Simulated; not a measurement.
# As2Rh2La2, PBE: a self-consistent calculation at fixed positions

Program: an electronic-structure code (development build), plane waves with its own PAW datasets. The cell is strained, with displaced atoms. It was generated, and needn't be a real material.

## Input

Lengths are in Å, energies in eV and positions fractional. Keys for the starting density, mixing and convergence are left out.

```yaml
crystal:
  lattice:
    - [0.048635, 4.371147, -0.018844]
    - [4.198903, 0.048635, 0.108718]
    - [1.929676, 2.243533, -7.648485]
  atoms:
    - { symbol: As, position: [0.016875, 0.958757, 0.000187] }
    - { symbol: As, position: [0.74813, 0.262075, 0.481432] }
    - { symbol: Rh, position: [0.154178, 0.17089, 0.670848] }
    - { symbol: Rh, position: [0.949503, 0.469178, 0.155001] }
    - { symbol: La, position: [0.627752, 0.615227, 0.828273] }
    - { symbol: La, position: [0.34641, 0.784515, 0.365821] }
kpoints:
  mp_grid: { grid: [4, 5, 3], shift: [0.5, 0.0, 0.5] }
magnetization:
  spin_polarized: false
scf:
  occupations: { method: fermi_dirac }
  lower_state_search: "off"
hamiltonian:
  pseudopotentials: { kind: paw }
  xc: pbe
basis:
  ecutwfc: 420
```

## Result

- Free energy: -35024.1044 eV per cell, -5837.3507 eV per atom (its zero depends on the PAW datasets)
- Energy extrapolated to zero smearing: -35024.0539 eV per cell
- Valence electrons: 86
- k-points at the start of the run: 30
- Spin: not polarised

Electrons near each atom are the smooth valence density's integral over a sphere (radii in Å: As 1.40, Rh 1.40, La 1.40). The spheres may overlap, only waves up to 11 Å⁻¹ are summed, and the values aren't ionic charges.

| Atom | Electrons |
|---|---|
| As 1 | 14.49 |
| As 2 | 14.24 |
| Rh 3 | 16.28 |
| Rh 4 | 16.48 |
| La 5 | 8.18 |
| La 6 | 8.20 |

Long-wave Fourier components of the smooth valence density, as its integral over the cell times exp(-iG·r), in electrons:

| h k l | d, Å | Re | Im |
|---|---|---|---|
| 0 0 1 | 7.686 | -0.35 | 0.42 |
| 1 0 1 | 4.214 | 22.7 | -5.08 |
| 1 0 0 | 4.193 | 24.1 | 3.32 |
| 0 1 0 | 4.100 | 0.67 | -12.9 |
| 0 1 1 | 3.994 | 6.69 | 28.0 |
| 0 0 2 | 3.843 | 7.45 | -9.52 |
| 1 0 2 | 3.341 | -1.18 | -9.52 |
| 0 1 -1 | 3.330 | -6.89 | 4.82 |
| 1 0 -1 | 3.309 | 7.23 | 3.10 |
| 0 1 2 | 3.167 | -2.38 | 0.43 |
| 1 1 1 | 3.061 | 0.63 | 4.34 |
| 1 -1 0 | 2.992 | -0.29 | -3.52 |
| 1 1 0 | 2.875 | 8.33 | -19.8 |
| 1 -1 1 | 2.829 | 11.0 | 19.1 |

This state isn't known to be the ground state.
